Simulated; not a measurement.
# Mg2Mn4O8, PBE +U: a self-consistent calculation at fixed positions

Program: an electronic-structure code (development build), plane waves with its own PAW datasets. The cell is a slab in vacuum. It was generated, and needn't be a real material.

## Input

Lengths are in Å, energies in eV and positions fractional. Keys for the starting density, mixing and convergence are left out.

```yaml
crystal:
  lattice:
    - [10.153502, 0.0, 0.0]
    - [1.005976, 5.979444, 0.0]
    - [0.0, 0.0, 19.28072556]
  atoms:
    - { symbol: Mg, position: [0.621477, 0.745427, 0.55508155], spin: 0.0 }
    - { symbol: Mg, position: [0.717875, 0.260449, 0.44213016], spin: 0.0 }
    - { symbol: Mn, position: [0.898094, 0.610972, 0.44085478], spin: 4.5 }
    - { symbol: Mn, position: [0.955957, 0.338341, 0.55914522], spin: 4.5 }
    - { symbol: Mn, position: [0.958046, 0.833162, 0.55045765], spin: 4.5 }
    - { symbol: Mn, position: [0.169216, 0.501108, 0.48616528], spin: 4.5 }
    - { symbol: O, position: [0.316891, 0.687322, 0.52967803], spin: 0.0 }
    - { symbol: O, position: [0.817415, 0.662927, 0.5310825], spin: 0.0 }
    - { symbol: O, position: [0.817254, 0.15979, 0.53515736], spin: 0.0 }
    - { symbol: O, position: [0.039134, 0.77167, 0.46136159], spin: 0.0 }
    - { symbol: O, position: [0.042097, 0.343005, 0.46728411], spin: 0.0 }
    - { symbol: O, position: [0.296511, 0.185347, 0.53242587], spin: 0.0 }
    - { symbol: O, position: [0.54668, 0.818299, 0.45814818], spin: 0.0 }
    - { symbol: O, position: [0.552818, 0.296053, 0.4508186], spin: 0.0 }
kpoints:
  mp_grid: { grid: [2, 3, 1], shift: [0.5, 0.0, 0.0] }
magnetization:
  spin_polarized: true
scf:
  occupations: { method: fermi_dirac }
hamiltonian:
  pseudopotentials: { kind: paw }
  xc: pbe
  hubbard:
    projectors: all-electron-ortho-atomic
    sites: [{ species: Mn, l: d, u: 5.84, j: 0.55 }]
efield:
  axis: 3
  dipole_correction: true
basis:
  ecutwfc: 420
```

## Result

- Free energy: -23958.9008 eV per cell, -1711.3501 eV per atom (its zero depends on the PAW datasets)
- Energy extrapolated to zero smearing: -23958.7988 eV per cell
- Valence electrons: 128
- k-points at the start of the run: 3
- Spin: collinear
- Total spin moment of the cell: about -4.9 μB

Electrons near each atom are the smooth valence density's integral over a sphere (radii in Å: Mg 1.40, Mn 1.40, O 0.95). The spheres may overlap, only waves up to 11 Å⁻¹ are summed, and the values aren't ionic charges. The spin moments are the program's own, from other spheres that don't overlap.

| Atom | Electrons | Spin moment, μB |
|---|---|---|
| Mg 1 | 8.89 | 0.01 |
| Mg 2 | 9.84 | 0.00 |
| Mn 3 | 14.57 | 3.77 |
| Mn 4 | 14.22 | -3.90 |
| Mn 5 | 14.40 | -3.82 |
| Mn 6 | 14.58 | 3.34 |
| O 7 | 5.25 | -1.05 |
| O 8 | 5.75 | -0.04 |
| O 9 | 5.59 | -0.03 |
| O 10 | 5.72 | -0.03 |
| O 11 | 5.75 | -0.05 |
| O 12 | 5.20 | -1.20 |
| O 13 | 5.27 | -0.93 |
| O 14 | 5.46 | -0.56 |

Long-wave Fourier components of the smooth valence density, as its integral over the cell times exp(-iG·r), in electrons:

| h k l | d, Å | Re | Im |
|---|---|---|---|
| 0 0 1 | 19.281 | -122 | 1.80 |
| 1 0 0 | 10.013 | 37.9 | 19.5 |
| 0 0 2 | 9.640 | 103 | -3.30 |
| 1 0 1 | 8.886 | -35.0 | -13.5 |
| 1 0 -1 | 8.886 | -36.5 | -21.3 |
| 1 0 2 | 6.945 | 28.8 | 4.46 |
| 1 0 -2 | 6.945 | 31.1 | 18.4 |
| 0 0 3 | 6.427 | -77.0 | 4.34 |
| 0 1 0 | 5.979 | -25.8 | 9.23 |
| 0 1 1 | 5.711 | 22.7 | -4.09 |
| 0 1 -1 | 5.711 | 26.7 | -13.7 |
| 1 1 0 | 5.555 | -19.0 | 8.29 |
| 1 0 3 | 5.409 | -20.6 | 5.73 |
| 1 0 -3 | 5.409 | -22.6 | -11.7 |

This state isn't known to be the ground state.
